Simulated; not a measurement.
# In2Sm2Co4, PBE: a self-consistent calculation at fixed positions

Program: an electronic-structure code (development build), plane waves with its own PAW datasets. The cell is disordered. It was generated, and needn't be a real material.

## Input

Lengths are in Å, energies in eV and positions fractional. Keys for the starting density, mixing and convergence are left out.

```yaml
crystal:
  lattice:
    - [6.139156, -0.551196, -0.448187]
    - [-1.072005, 5.27951, -0.143359]
    - [-0.605082, 1.004352, 4.689874]
  atoms:
    - { symbol: In, position: [0.61028, 0.254178, 0.601688] }
    - { symbol: In, position: [0.223722, 0.913986, 0.600433] }
    - { symbol: Sm, position: [0.642233, 0.738421, 0.745611] }
    - { symbol: Sm, position: [0.185027, 0.442758, 0.374477] }
    - { symbol: Co, position: [0.928341, 0.98326, 0.181056] }
    - { symbol: Co, position: [0.484147, 0.893641, 0.166345] }
    - { symbol: Co, position: [0.728003, 0.313636, 0.135313] }
    - { symbol: Co, position: [0.303799, 0.23742, 0.948942] }
kpoints:
  mp_grid: { grid: [3, 4, 4], shift: [0.0, 0.5, 0.0] }
magnetization:
  spin_polarized: false
scf:
  occupations: { method: fermi_dirac }
  lower_state_search: "off"
hamiltonian:
  pseudopotentials: { kind: paw }
  xc: pbe
basis:
  ecutwfc: 420
```

## Result

- Free energy: -48176.2918 eV per cell, -6022.0365 eV per atom (its zero depends on the PAW datasets)
- Energy extrapolated to zero smearing: -48175.5382 eV per cell
- Valence electrons: 126
- k-points at the start of the run: 24
- Spin: not polarised

Electrons near each atom are the smooth valence density's integral over a sphere (radii in Å: In 1.40, Sm 1.40, Co 1.39). The spheres may overlap, only waves up to 11 Å⁻¹ are summed, and the values aren't ionic charges.

| Atom | Electrons |
|---|---|
| In 1 | 11.89 |
| In 2 | 11.85 |
| Sm 3 | 14.00 |
| Sm 4 | 13.94 |
| Co 5 | 16.58 |
| Co 6 | 16.70 |
| Co 7 | 16.80 |
| Co 8 | 16.66 |

Long-wave Fourier components of the smooth valence density, as its integral over the cell times exp(-iG·r), in electrons:

| h k l | d, Å | Re | Im |
|---|---|---|---|
| 1 0 0 | 5.845 | -18.5 | 0.30 |
| 0 1 0 | 5.109 | 18.4 | -15.1 |
| 0 0 1 | 4.668 | 12.6 | -17.4 |
| 1 -1 0 | 4.437 | 1.64 | 0.84 |
| 1 0 -1 | 3.984 | -11.4 | 20.6 |
| 0 1 1 | 3.741 | 2.77 | -18.0 |
| 1 -1 -1 | 3.732 | -6.73 | -14.4 |
| 1 1 0 | 3.443 | -1.08 | -2.11 |
| 1 0 1 | 3.384 | 0.47 | -4.29 |
| 0 1 -1 | 3.212 | 14.7 | -3.41 |
| 2 0 0 | 2.923 | -14.9 | -7.43 |
| 1 -1 1 | 2.868 | 24.0 | 13.0 |
| 2 -1 0 | 2.865 | 18.3 | -6.37 |
| 1 1 1 | 2.777 | -2.05 | -15.2 |

This state isn't known to be the ground state.
